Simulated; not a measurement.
# AgMgAs, PBE with spin-orbit coupling: a self-consistent calculation at fixed positions

Program: an electronic-structure code (development build), plane waves with its own PAW datasets. The cell matches entry 1509198 of the Crystallography Open Database, at 0.997 times its volume per atom.

## Input

Lengths are in Å, energies in eV and positions fractional. Keys for the starting density, mixing and convergence are left out.

```yaml
crystal:
  lattice:
    - [0.0, 3.116481, 3.116481]
    - [3.116481, 0.0, 3.116481]
    - [3.116481, 3.116481, 0.0]
  atoms:
    - { symbol: Ag, position: [0.25, 0.25, 0.25] }
    - { symbol: Mg, position: [0.0, 0.0, 0.0] }
    - { symbol: As, position: [0.5, 0.5, 0.5] }
kpoints:
  mp_grid: { grid: [5, 5, 5], shift: [0.0, 0.0, 0.0] }
magnetization:
  noncollinear: true
  spin_orbit: true
scf:
  occupations: { method: fermi_dirac }
hamiltonian:
  pseudopotentials: { kind: paw_fr }
  xc: pbe
basis:
  ecutwfc: 420
```

## Result

- Free energy: -14373.6211 eV per cell, -4791.2070 eV per atom (its zero depends on the PAW datasets)
- Energy extrapolated to zero smearing: -14373.6117 eV per cell
- Valence electrons: 44
- k-points at the start of the run: 10
- Spin: spinor wavefunctions, with every site's spin moment under 0.01 μB

Electrons near each atom are the smooth valence density's integral over a sphere (radii in Å: Ag 1.40, Mg 1.40, As 1.40). The spheres may overlap, only waves up to 11 Å⁻¹ are summed, and the values aren't ionic charges.

| Atom | Electrons |
|---|---|
| Ag 1 | 18.24 |
| Mg 2 | 8.93 |
| As 3 | 14.05 |

Long-wave Fourier components of the smooth valence density, as its integral over the cell times exp(-iG·r), in electrons:

| h k l | d, Å | Re | Im |
|---|---|---|---|
| 0 0 1 | 3.599 | -3.62 | -14.2 |
| 0 1 0 | 3.599 | -3.62 | -14.2 |
| 1 0 0 | 3.599 | -3.62 | -14.2 |
| 1 1 1 | 3.599 | -3.62 | 14.2 |
| 0 1 1 | 3.116 | 4.52 | 0.00 |
| 1 0 1 | 3.116 | 4.52 | 0.00 |
| 1 1 0 | 3.116 | 4.52 | 0.00 |
| 1 2 1 | 2.204 | 23.3 | 0.00 |
| 2 1 1 | 2.204 | 23.3 | 0.00 |
| 0 1 -1 | 2.204 | 23.3 | 0.00 |
| 1 0 -1 | 2.204 | 23.3 | 0.00 |
| 1 1 2 | 2.204 | 23.3 | 0.00 |
| 1 -1 0 | 2.204 | 23.3 | 0.00 |
| 1 1 -1 | 1.879 | -1.13 | -7.55 |

This state isn't known to be the ground state.
